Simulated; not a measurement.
# Cu2F4, PBE +U: a self-consistent calculation at fixed positions

Program: an electronic-structure code (development build), plane waves with its own PAW datasets. The cell is a known structure type with other elements put in, at an estimated volume. It was generated, and needn't be a real material.

## Input

Lengths are in Å, energies in eV and positions fractional. Keys for the starting density, mixing and convergence are left out.

```yaml
crystal:
  lattice:
    - [4.68430605, 0.0, 0.0]
    - [0.0, 4.68430605, 0.0]
    - [0.0, 0.0, 3.07923643]
  symmetry: { detect: false, time_reversal: true }
  atoms:
    - { symbol: Cu, position: [0.0, 0.0, 0.0], spin: 1.0 }
    - { symbol: Cu, position: [0.5, 0.5, 0.5], spin: 1.0 }
    - { symbol: F, position: [0.304, 0.304, 0.0] }
    - { symbol: F, position: [0.696, 0.696, 0.0] }
    - { symbol: F, position: [0.804, 0.196, 0.5] }
    - { symbol: F, position: [0.196, 0.804, 0.5] }
kpoints:
  mp_grid: { grid: [4, 4, 6], shift: [0.0, 0.0, 0.0] }
magnetization:
  spin_polarized: true
scf:
  occupations: { method: fermi_dirac, width: 0.0476 }
hamiltonian:
  pseudopotentials: { kind: paw }
  xc: pbe
  hubbard:
    projectors: all-electron-ortho-atomic
    sites: [{ species: Cu, l: d, u_eff: 4.7 }]
basis:
  ecutwfc: 420
```

## Result

- Free energy: -16479.9040 eV per cell, -2746.6507 eV per atom (its zero depends on the PAW datasets)
- Energy extrapolated to zero smearing: -16479.9040 eV per cell
- Valence electrons: 66
- k-points at the start of the run: 52
- Spin: collinear
- Total spin moment of the cell: about 0.0 μB

Electrons near each atom are the smooth valence density's integral over a sphere (radii in Å: Cu 1.40, F 0.96). The spheres may overlap, only waves up to 11 Å⁻¹ are summed, and the values aren't ionic charges. The spin moments are the program's own, from other spheres that don't overlap.

| Atom | Electrons | Spin moment, μB |
|---|---|---|
| Cu 1 | 18.65 | 0.79 |
| Cu 2 | 18.65 | -0.79 |
| F 3 | 6.72 | 0.03 |
| F 4 | 6.72 | 0.03 |
| F 5 | 6.72 | -0.03 |
| F 6 | 6.72 | -0.03 |

Long-wave Fourier components of the smooth valence density, as its integral over the cell times exp(-iG·r), in electrons:

| h k l | d, Å | Re | Im |
|---|---|---|---|
| 1 1 0 | 3.312 | 32.3 | 0.00 |
| 1 -1 0 | 3.312 | 32.3 | 0.00 |
| 0 1 1 | 2.573 | 20.0 | 0.00 |
| 0 1 -1 | 2.573 | 20.0 | 0.00 |
| 1 0 1 | 2.573 | 20.0 | 0.00 |
| 1 0 -1 | 2.573 | 20.0 | 0.00 |
| 0 2 0 | 2.342 | 11.0 | 0.00 |
| 2 0 0 | 2.342 | 11.0 | 0.00 |
| 1 1 1 | 2.255 | -15.9 | 0.00 |
| 1 1 -1 | 2.255 | -15.9 | 0.00 |
| 1 -1 1 | 2.255 | 15.9 | 0.00 |
| 1 -1 -1 | 2.255 | 15.9 | 0.00 |
| 1 2 0 | 2.095 | 10.1 | 0.00 |
| 1 -2 0 | 2.095 | -10.1 | 0.00 |

This state isn't known to be the ground state.
